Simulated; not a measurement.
# Hg2Yb, r2SCAN +U with spin-orbit coupling: a self-consistent calculation at fixed positions

Program: an electronic-structure code (development build), plane waves with its own PAW datasets. The cell is a known structure type with other elements put in, at an estimated volume. It was generated, and needn't be a real material.

## Input

Lengths are in Å, energies in eV and positions fractional. Keys for the starting density, mixing and convergence are left out.

```yaml
crystal:
  lattice:
    - [2.377301, 4.117607, 0.0]
    - [-2.377301, 4.117607, 0.0]
    - [0.0, 0.0, 3.429095]
  atoms:
    - { symbol: Hg, position: [0.3333, 0.3334, 0.5] }
    - { symbol: Hg, position: [0.6666, 0.6667, 0.5] }
    - { symbol: Yb, position: [0.0, 0.0, 0.0] }
kpoints:
  mp_grid: { grid: [5, 5, 5], shift: [0.0, 0.0, 0.5] }
magnetization:
  noncollinear: true
  spin_orbit: true
scf:
  occupations: { method: gaussian, width: 0.0965 }
hamiltonian:
  pseudopotentials: { kind: paw_fr }
  xc: r2scan
  hubbard:
    projectors: all-electron-ortho-atomic
    sites: [{ species: Hg, l: d, u_eff: 3.47 }]
basis:
  ecutwfc: 500
```

## Result

- Free energy: -41389.0361 eV per cell, -13796.3454 eV per atom (its zero depends on the PAW datasets)
- Energy extrapolated to zero smearing: -41389.0250 eV per cell
- Valence electrons: 64
- k-points at the start of the run: 27
- Spin: spinor wavefunctions, with every site's spin moment under 0.01 μB

Electrons near each atom are the smooth valence density's integral over a sphere (radii in Å: Hg 1.40, Yb 1.40). The spheres may overlap, only waves up to 11 Å⁻¹ are summed, and the values aren't ionic charges.

| Atom | Electrons |
|---|---|
| Hg 1 | 18.81 |
| Hg 2 | 18.81 |
| Yb 3 | 21.99 |

Eigenvalues of the Hubbard occupation matrices (spin and orbital together):

- Hg 1 5d: 0.98 0.98 0.99 0.99 0.99 0.99 0.99 0.99 0.99 0.99
- Hg 2 5d: 0.98 0.98 0.99 0.99 0.99 0.99 0.99 0.99 0.99 0.99

Long-wave Fourier components of the smooth valence density, as its integral over the cell times exp(-iG·r), in electrons:

| h k l | d, Å | Re | Im |
|---|---|---|---|
| 1 1 0 | 4.118 | 3.70 | 0.00 |
| 0 1 0 | 4.118 | 3.69 | 0.00 |
| 1 0 0 | 4.118 | 3.69 | 0.00 |
| 0 0 1 | 3.429 | -10.1 | 0.00 |
| 1 1 1 | 2.635 | 26.2 | 0.00 |
| 1 1 -1 | 2.635 | 26.2 | 0.00 |
| 0 1 1 | 2.635 | 26.2 | 0.00 |
| 0 1 -1 | 2.635 | 26.2 | 0.00 |
| 1 0 1 | 2.635 | 26.2 | 0.00 |
| 1 0 -1 | 2.635 | 26.2 | 0.00 |
| 1 2 0 | 2.377 | 33.6 | -0.01 |
| 2 1 0 | 2.377 | 33.6 | 0.01 |
| 1 -1 0 | 2.377 | 33.6 | 0.01 |
| 2 2 0 | 2.059 | 4.22 | 0.00 |

This state isn't known to be the ground state.
